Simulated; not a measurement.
# SeC4H12, PBE: a self-consistent calculation at fixed positions

Program: an electronic-structure code (development build), plane waves with its own PAW datasets. The system is an isolated atom, molecule or cluster in a periodic box.

## Input

Lengths are in Å, energies in eV and positions fractional. Keys for the starting density, mixing and convergence are left out.

```yaml
crystal:
  lattice:
    - [15.155346, 0.0, 0.0]
    - [0.0, 15.155346, 0.0]
    - [0.0, 0.0, 15.155346]
  atoms:
    - { symbol: Se, position: [0.5, 0.5, 0.5] }
    - { symbol: C, position: [0.570141888, 0.570141888, 0.570141888] }
    - { symbol: H, position: [0.556127706, 0.556127706, 0.639279091] }
    - { symbol: H, position: [0.639279091, 0.556127706, 0.556127706] }
    - { symbol: H, position: [0.556127706, 0.639279091, 0.556127706] }
    - { symbol: C, position: [0.570141888, 0.429858112, 0.429858112] }
    - { symbol: H, position: [0.611561963, 0.388438037, 0.471589423] }
    - { symbol: H, position: [0.528410577, 0.388438037, 0.388438037] }
    - { symbol: H, position: [0.611561963, 0.471589423, 0.388438037] }
    - { symbol: C, position: [0.429858112, 0.570141888, 0.429858112] }
    - { symbol: H, position: [0.388438037, 0.611561963, 0.471589423] }
    - { symbol: H, position: [0.471589423, 0.611561963, 0.388438037] }
    - { symbol: H, position: [0.388438037, 0.528410577, 0.388438037] }
    - { symbol: C, position: [0.429858112, 0.429858112, 0.570141888] }
    - { symbol: H, position: [0.443872294, 0.443872294, 0.639279091] }
    - { symbol: H, position: [0.360720909, 0.443872294, 0.556127706] }
    - { symbol: H, position: [0.443872294, 0.360720909, 0.556127706] }
kpoints:
  mp_grid: { grid: [1, 1, 1], shift: [0.0, 0.0, 0.0] }
magnetization:
  spin_polarized: false
scf:
  occupations: { method: fermi_dirac }
  lower_state_search: "off"
hamiltonian:
  pseudopotentials: { kind: paw }
  xc: pbe
basis:
  ecutwfc: 420
```

## Result

- Free energy: -6657.1740 eV per cell, -391.5985 eV per atom (its zero depends on the PAW datasets)
- Energy extrapolated to zero smearing: -6656.9789 eV per cell
- Valence electrons: 44
- k-points at the start of the run: 1
- Spin: not polarised

Electrons near each atom are the smooth valence density's integral over a sphere (radii in Å: Se 1.40, C 1.06, H 0.66). The spheres may overlap, only waves up to 11 Å⁻¹ are summed, and the values aren't ionic charges.

| Atom | Electrons |
|---|---|
| Se 1 | 16.26 |
| C 2 | 4.56 |
| H 3 | 0.86 |
| H 4 | 0.86 |
| H 5 | 0.86 |
| C 6 | 4.57 |
| H 7 | 0.86 |
| H 8 | 0.86 |
| H 9 | 0.86 |
| C 10 | 4.57 |
| H 11 | 0.86 |
| H 12 | 0.86 |
| H 13 | 0.86 |
| C 14 | 4.56 |
| H 15 | 0.86 |
| H 16 | 0.86 |
| H 17 | 0.86 |

Long-wave Fourier components of the smooth valence density, as its integral over the cell times exp(-iG·r), in electrons:

| h k l | d, Å | Re | Im |
|---|---|---|---|
| 0 0 1 | 15.155 | -39.5 | -0.05 |
| 0 1 0 | 15.155 | -39.5 | 0.00 |
| 1 0 0 | 15.155 | -39.5 | 0.00 |
| 0 1 1 | 10.716 | 35.7 | 0.00 |
| 0 1 -1 | 10.716 | 35.7 | 0.00 |
| 1 0 1 | 10.716 | 35.7 | 0.00 |
| 1 0 -1 | 10.716 | 35.7 | 0.00 |
| 1 1 0 | 10.716 | 35.7 | 0.00 |
| 1 -1 0 | 10.716 | 35.7 | 0.00 |
| 1 1 1 | 8.750 | -32.4 | -2.05 |
| 1 1 -1 | 8.750 | -32.4 | 2.05 |
| 1 -1 1 | 8.750 | -32.3 | 2.12 |
| 1 -1 -1 | 8.750 | -32.3 | -2.12 |
| 0 0 2 | 7.578 | 28.7 | 0.07 |

This state isn't known to be the ground state.
